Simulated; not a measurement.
# Lu2Si2O7, a composed functional: a self-consistent calculation at fixed positions

Program: an electronic-structure code (development build), plane waves with its own PAW datasets. The cell is a known structure type with other elements put in, at an estimated volume. It was generated, and needn't be a real material.

## Input

Lengths are in Å, energies in eV and positions fractional. Keys for the starting density, mixing and convergence are left out.

```yaml
crystal:
  lattice:
    - [3.43273, 4.482454, 0.0]
    - [3.43273, -4.482454, 0.0]
    - [0.964556, 0.0, -4.625128]
  atoms:
    - { symbol: Lu, position: [0.69345, 0.30655, 0.5] }
    - { symbol: Lu, position: [0.30655, 0.69345, 0.5] }
    - { symbol: Si, position: [0.2186, 0.2186, 0.087] }
    - { symbol: Si, position: [0.7814, 0.7814, 0.913] }
    - { symbol: O, position: [0.3804, 0.3804, 0.787] }
    - { symbol: O, position: [0.6196, 0.6196, 0.213] }
    - { symbol: O, position: [0.0, 0.0, 0.0] }
    - { symbol: O, position: [0.3862, 0.0852, 0.2787] }
    - { symbol: O, position: [0.9148, 0.6138, 0.7213] }
    - { symbol: O, position: [0.6138, 0.9148, 0.7213] }
    - { symbol: O, position: [0.0852, 0.3862, 0.2787] }
kpoints:
  mp_grid: { grid: [4, 4, 4], shift: [0.0, 0.0, 0.0] }
magnetization:
  spin_polarized: false
scf:
  occupations: { method: fermi_dirac }
  lower_state_search: "off"
hamiltonian:
  pseudopotentials: { kind: paw }
  xc: { exchange: { rpbe: 0.11, rpw86: 0.89 }, correlation: lda }
basis:
  ecutwfc: 420
```

## Result

- Free energy: -35164.3495 eV per cell, -3196.7590 eV per atom (its zero depends on the PAW datasets)
- Energy extrapolated to zero smearing: -35164.3495 eV per cell
- Valence electrons: 100
- k-points at the start of the run: 24
- Spin: not polarised

Electrons near each atom are the smooth valence density's integral over a sphere (radii in Å: Lu 1.40, Si 1.40, O 0.95). The spheres may overlap, only waves up to 11 Å⁻¹ are summed, and the values aren't ionic charges.

| Atom | Electrons |
|---|---|
| Lu 1 | 22.94 |
| Lu 2 | 22.94 |
| Si 3 | 7.10 |
| Si 4 | 7.10 |
| O 5 | 5.93 |
| O 6 | 5.93 |
| O 7 | 6.01 |
| O 8 | 5.89 |
| O 9 | 5.89 |
| O 10 | 5.89 |
| O 11 | 5.89 |

Long-wave Fourier components of the smooth valence density, as its integral over the cell times exp(-iG·r), in electrons:

| h k l | d, Å | Re | Im |
|---|---|---|---|
| 0 1 0 | 5.378 | -15.5 | 0.00 |
| 1 0 0 | 5.378 | -15.5 | 0.00 |
| 0 0 1 | 4.625 | -33.8 | 0.00 |
| 1 -1 0 | 4.482 | -17.5 | 0.00 |
| 0 1 1 | 3.829 | 10.6 | 0.00 |
| 1 0 1 | 3.829 | 10.6 | 0.00 |
| 1 1 0 | 3.360 | 20.3 | 0.00 |
| 0 1 -1 | 3.254 | 21.6 | 0.00 |
| 1 0 -1 | 3.254 | 21.6 | 0.00 |
| 1 -1 1 | 3.219 | 36.9 | 0.00 |
| 1 -1 -1 | 3.219 | 36.9 | 0.00 |
| 1 1 1 | 3.029 | -40.6 | 0.00 |
| 1 -2 0 | 2.731 | 25.3 | 0.00 |
| 2 -1 0 | 2.731 | 25.3 | 0.00 |

This state isn't known to be the ground state.
